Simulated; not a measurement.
# Ge2ErRh2, a composed functional: a self-consistent calculation at fixed positions

Program: an electronic-structure code (development build), plane waves with its own PAW datasets. The cell is a known structure type with other elements put in, at an estimated volume. It was generated, and needn't be a real material.

## Input

Lengths are in Å, energies in eV and positions fractional. Keys for the starting density, mixing and convergence are left out.

```yaml
crystal:
  lattice:
    - [0.0, 4.18896183, 0.0]
    - [4.18896183, 0.0, 0.0]
    - [2.09448142, 2.09448142, -4.97228788]
  atoms:
    - { symbol: Ge, position: [0.375, 0.375, 0.25] }
    - { symbol: Ge, position: [0.625, 0.625, 0.75] }
    - { symbol: Er, position: [0.0, 0.0, 0.0] }
    - { symbol: Rh, position: [0.75, 0.25, 0.5] }
    - { symbol: Rh, position: [0.25, 0.75, 0.5] }
kpoints:
  mp_grid: { grid: [5, 5, 4], shift: [0.5, 0.5, 0.0] }
magnetization:
  spin_polarized: false
scf:
  occupations: { method: gaussian, width: 0.0347 }
  lower_state_search: "off"
hamiltonian:
  pseudopotentials: { kind: paw }
  xc:
    exchange: { pbe: { weight: 1.0, kappa: 1.143, mu: 0.2065 } }
    correlation: { pbe: { weight: 1.0, beta: 0.0477 } }
basis:
  ecutwfc: 420
```

## Result

- Free energy: -33495.7100 eV per cell, -6699.1420 eV per atom (its zero depends on the PAW datasets)
- Energy extrapolated to zero smearing: -33495.6977 eV per cell
- Valence electrons: 84
- k-points at the start of the run: 33
- Spin: not polarised

Electrons near each atom are the smooth valence density's integral over a sphere (radii in Å: Ge 1.40, Er 1.40, Rh 1.40). The spheres may overlap, only waves up to 11 Å⁻¹ are summed, and the values aren't ionic charges.

| Atom | Electrons |
|---|---|
| Ge 1 | 13.48 |
| Ge 2 | 13.48 |
| Er 3 | 19.97 |
| Rh 4 | 16.55 |
| Rh 5 | 16.55 |

Long-wave Fourier components of the smooth valence density, as its integral over the cell times exp(-iG·r), in electrons:

| h k l | d, Å | Re | Im |
|---|---|---|---|
| 0 0 1 | 4.972 | -10.1 | 0.00 |
| 0 1 0 | 3.860 | 1.22 | 0.00 |
| 0 1 1 | 3.860 | 1.22 | 0.00 |
| 1 0 0 | 3.860 | 1.22 | 0.00 |
| 1 0 1 | 3.860 | 1.22 | 0.00 |
| 1 1 1 | 2.962 | 12.4 | 0.00 |
| 1 -1 0 | 2.962 | 12.4 | 0.00 |
| 0 1 2 | 2.599 | 25.7 | 0.00 |
| 0 1 -1 | 2.599 | 25.7 | 0.00 |
| 1 0 2 | 2.599 | 25.7 | 0.00 |
| 1 0 -1 | 2.599 | 25.7 | 0.00 |
| 1 1 0 | 2.545 | 31.2 | 0.00 |
| 1 1 2 | 2.545 | 31.2 | 0.00 |
| 1 -1 1 | 2.545 | 31.2 | 0.00 |

This state isn't known to be the ground state.
